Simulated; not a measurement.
# GaIn2As2, a composed functional: a self-consistent calculation at fixed positions

Program: an electronic-structure code (development build), plane waves with its own PAW datasets. The cell is a known structure type with other elements put in, at an estimated volume. It was generated, and needn't be a real material.

## Input

Lengths are in Å, energies in eV and positions fractional. Keys for the starting density, mixing and convergence are left out.

```yaml
crystal:
  lattice:
    - [2.024074, 3.5058, 0.0]
    - [-2.024074, 3.5058, 0.0]
    - [0.0, -2.3372, 8.455326]
  atoms:
    - { symbol: Ga, position: [0.5, 0.5, 0.5] }
    - { symbol: In, position: [0.70939, 0.70939, 0.12817] }
    - { symbol: In, position: [0.29061, 0.29061, 0.87183] }
    - { symbol: As, position: [0.09377, 0.09377, 0.28131] }
    - { symbol: As, position: [0.90623, 0.90623, 0.71869] }
kpoints:
  mp_grid: { grid: [3, 3, 1], shift: [0, 0, 0] }
magnetization:
  spin_polarized: false
scf:
  occupations: { method: fermi_dirac }
hamiltonian:
  pseudopotentials: { kind: paw }
  xc:
    exchange: pbe
    correlation: pbe
    exx: { coeff: 0.221, omega: 0.25 }
basis:
  ecutwfc: 420
```

## Result

The hybrid ran on the mesh above. Its free energy and density were then corrected to a 5×5×2 mesh, by adding the change that a PBE run showed between the two meshes.

- Free energy: -24700.0723 eV per cell, -4940.0145 eV per atom (its zero depends on the PAW datasets)
- Valence electrons: 69
- k-points at the start of the run: 4
- Spin: not polarised

Electrons near each atom are the smooth valence density's integral over a sphere (radii in Å: Ga 1.40, In 1.40, As 1.40). The spheres may overlap, only waves up to 11 Å⁻¹ are summed, and the values aren't ionic charges.

| Atom | Electrons |
|---|---|
| Ga 1 | 11.54 |
| In 2 | 11.46 |
| In 3 | 11.46 |
| As 4 | 14.02 |
| As 5 | 14.02 |

Long-wave Fourier components of the smooth valence density, as its integral over the cell times exp(-iG·r), in electrons:

| h k l | d, Å | Re | Im |
|---|---|---|---|
| 0 0 1 | 8.455 | -1.22 | 0.00 |
| 0 0 2 | 4.228 | -12.5 | 0.00 |
| 0 1 0 | 3.473 | 4.32 | 0.00 |
| 1 0 0 | 3.473 | 4.32 | 0.00 |
| 1 1 -1 | 3.473 | 4.34 | 0.00 |
| 0 1 -1 | 3.379 | 3.40 | 0.00 |
| 1 0 -1 | 3.379 | 3.40 | 0.00 |
| 1 1 0 | 3.379 | 3.40 | 0.00 |
| 0 1 1 | 3.068 | 2.72 | 0.00 |
| 1 0 1 | 3.068 | 2.72 | 0.00 |
| 1 1 -2 | 3.068 | 2.74 | 0.00 |
| 0 1 -2 | 2.884 | -41.8 | 0.00 |
| 1 0 -2 | 2.884 | -41.8 | 0.00 |
| 1 1 1 | 2.884 | -41.9 | 0.00 |

This state isn't known to be the ground state.
